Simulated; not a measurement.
# Zr4O4, r2SCAN: a self-consistent calculation at fixed positions

Program: an electronic-structure code (development build), plane waves with its own PAW datasets. The cell is a known structure type with other elements put in, then strained and with its atoms displaced. It was generated, and needn't be a real material.

## Input

Lengths are in Å, energies in eV and positions fractional. Keys for the starting density, mixing and convergence are left out.

```yaml
crystal:
  lattice:
    - [2.806676, 2.893603, 0.069856]
    - [2.681727, -2.773383, -0.074625]
    - [0.004586, -0.133708, -5.172239]
  atoms:
    - { symbol: Zr, position: [0.369676, 0.067497, 0.757285] }
    - { symbol: Zr, position: [0.099416, 0.401899, 0.235839] }
    - { symbol: Zr, position: [0.616035, 0.873059, 0.243594] }
    - { symbol: Zr, position: [0.896045, 0.5712, 0.752698] }
    - { symbol: O, position: [0.055948, 0.905009, 0.040638] }
    - { symbol: O, position: [0.420644, 0.574419, 0.543452] }
    - { symbol: O, position: [0.881114, 0.101451, 0.951217] }
    - { symbol: O, position: [0.588394, 0.343892, 0.470618] }
kpoints:
  mp_grid: { grid: [5, 5, 4], shift: [0.5, 0.0, 0.0] }
magnetization:
  spin_polarized: false
scf:
  occupations: { method: fermi_dirac }
  lower_state_search: "off"
hamiltonian:
  pseudopotentials: { kind: paw }
  xc: r2scan
basis:
  ecutwfc: 500
```

## Result

- Free energy: -19035.0290 eV per cell, -2379.3786 eV per atom (its zero depends on the PAW datasets)
- Energy extrapolated to zero smearing: -19034.9607 eV per cell
- Valence electrons: 72
- k-points at the start of the run: 51
- Spin: not polarised

Electrons near each atom are the smooth valence density's integral over a sphere (radii in Å: Zr 1.40, O 0.95). The spheres may overlap, only waves up to 11 Å⁻¹ are summed, and the values aren't ionic charges.

| Atom | Electrons |
|---|---|
| Zr 1 | 11.14 |
| Zr 2 | 11.06 |
| Zr 3 | 11.12 |
| Zr 4 | 11.17 |
| O 5 | 6.85 |
| O 6 | 6.50 |
| O 7 | 6.85 |
| O 8 | 6.50 |

Long-wave Fourier components of the smooth valence density, as its integral over the cell times exp(-iG·r), in electrons:

| h k l | d, Å | Re | Im |
|---|---|---|---|
| 0 0 1 | 5.167 | 1.68 | 0.75 |
| 1 0 0 | 4.027 | 1.14 | 1.57 |
| 0 1 0 | 3.854 | -0.05 | -0.79 |
| 1 0 -1 | 3.230 | 13.4 | 0.92 |
| 0 1 1 | 3.146 | 13.6 | 1.64 |
| 1 0 1 | 3.125 | 15.3 | 0.66 |
| 0 1 -1 | 3.035 | 11.4 | 1.01 |
| 1 -1 0 | 2.829 | -0.80 | 0.57 |
| 1 1 0 | 2.742 | -5.46 | -0.30 |
| 0 0 2 | 2.584 | -6.16 | -0.93 |
| 1 -1 -1 | 2.537 | -14.5 | 3.42 |
| 1 -1 1 | 2.429 | 14.0 | -0.16 |
| 1 1 1 | 2.426 | 1.97 | 0.50 |
| 1 1 -1 | 2.419 | -3.58 | -1.44 |

This state isn't known to be the ground state.
